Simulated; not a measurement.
# F6CdCr, r2SCAN +U: a self-consistent calculation at fixed positions

Program: an electronic-structure code (development build), plane waves with its own PAW datasets. The cell is a known structure type with other elements put in, at an estimated volume. It was generated, and needn't be a real material.

## Input

Lengths are in Å, energies in eV and positions fractional. Keys for the starting density, mixing and convergence are left out.

```yaml
crystal:
  lattice:
    - [5.07305044, 0.0, 0.0]
    - [-2.53652472, 4.39339164, 0.0]
    - [-2.53652472, 1.46446422, 4.7901075]
  atoms:
    - { symbol: F, position: [0.25, 0.083, 0.751] }
    - { symbol: F, position: [0.917, 0.416, 0.751] }
    - { symbol: F, position: [0.584, 0.75, 0.751] }
    - { symbol: F, position: [0.75, 0.917, 0.249] }
    - { symbol: F, position: [0.083, 0.584, 0.249] }
    - { symbol: F, position: [0.416, 0.25, 0.249] }
    - { symbol: Cd, position: [0.5, 0.5, 0.5] }
    - { symbol: Cr, position: [0.0, 0.0, 0.0] }
kpoints:
  mp_grid: { grid: [4, 4, 4], shift: [0.0, 0.0, 0.0] }
magnetization:
  spin_polarized: true
scf:
  occupations: { method: fermi_dirac }
hamiltonian:
  pseudopotentials: { kind: paw }
  xc: r2scan
  hubbard:
    projectors: all-electron-ortho-atomic
    sites: [{ species: Cr, l: d, u_eff: 6.6 }]
basis:
  ecutwfc: 500
```

## Result

- Free energy: -16507.1323 eV per cell, -2063.3915 eV per atom (its zero depends on the PAW datasets)
- Energy extrapolated to zero smearing: -16507.0682 eV per cell
- Valence electrons: 76
- k-points at the start of the run: 36 (the crystal's symmetry wasn't imposed)
- Spin: collinear
- Total spin moment of the cell: about 2.0 μB

Electrons near each atom are the smooth valence density's integral over a sphere (radii in Å: F 0.96, Cd 1.40, Cr 1.40). The spheres may overlap, only waves up to 11 Å⁻¹ are summed, and the values aren't ionic charges. The spin moments are the program's own, from other spheres that don't overlap.

| Atom | Electrons | Spin moment, μB |
|---|---|---|
| F 1 | 6.70 | -0.15 |
| F 2 | 6.70 | -0.15 |
| F 3 | 6.70 | -0.15 |
| F 4 | 6.70 | -0.15 |
| F 5 | 6.70 | -0.15 |
| F 6 | 6.70 | -0.15 |
| Cd 7 | 18.97 | -0.23 |
| Cr 8 | 12.89 | 2.64 |

Eigenvalues of the Hubbard occupation matrices (spin up; spin down):

- Cr 8 3d: 0.23 0.23 0.97 0.97 0.97; 0.04 0.04 0.04 0.14 0.14

Long-wave Fourier components of the smooth valence density, as its integral over the cell times exp(-iG·r), in electrons:

| h k l | d, Å | Re | Im |
|---|---|---|---|
| 0 0 1 | 4.790 | -5.10 | 0.00 |
| 0 1 0 | 4.201 | -5.09 | 0.00 |
| 1 0 0 | 4.201 | -5.09 | 0.00 |
| 1 -1 -1 | 4.201 | -5.09 | 0.00 |
| 0 1 1 | 3.748 | 25.2 | 0.00 |
| 1 0 -1 | 3.748 | 25.2 | 0.00 |
| 1 -1 0 | 3.748 | 25.2 | 0.00 |
| 1 0 1 | 2.781 | 21.3 | 0.00 |
| 0 1 -1 | 2.781 | 21.3 | 0.00 |
| 1 -1 -2 | 2.781 | 21.3 | 0.00 |
| 1 1 0 | 2.537 | 5.19 | 0.00 |
| 1 -2 -1 | 2.537 | 5.19 | 0.00 |
| 2 -1 -1 | 2.537 | 5.19 | 0.00 |
| 0 1 2 | 2.405 | -3.59 | 0.00 |

This state isn't known to be the ground state.
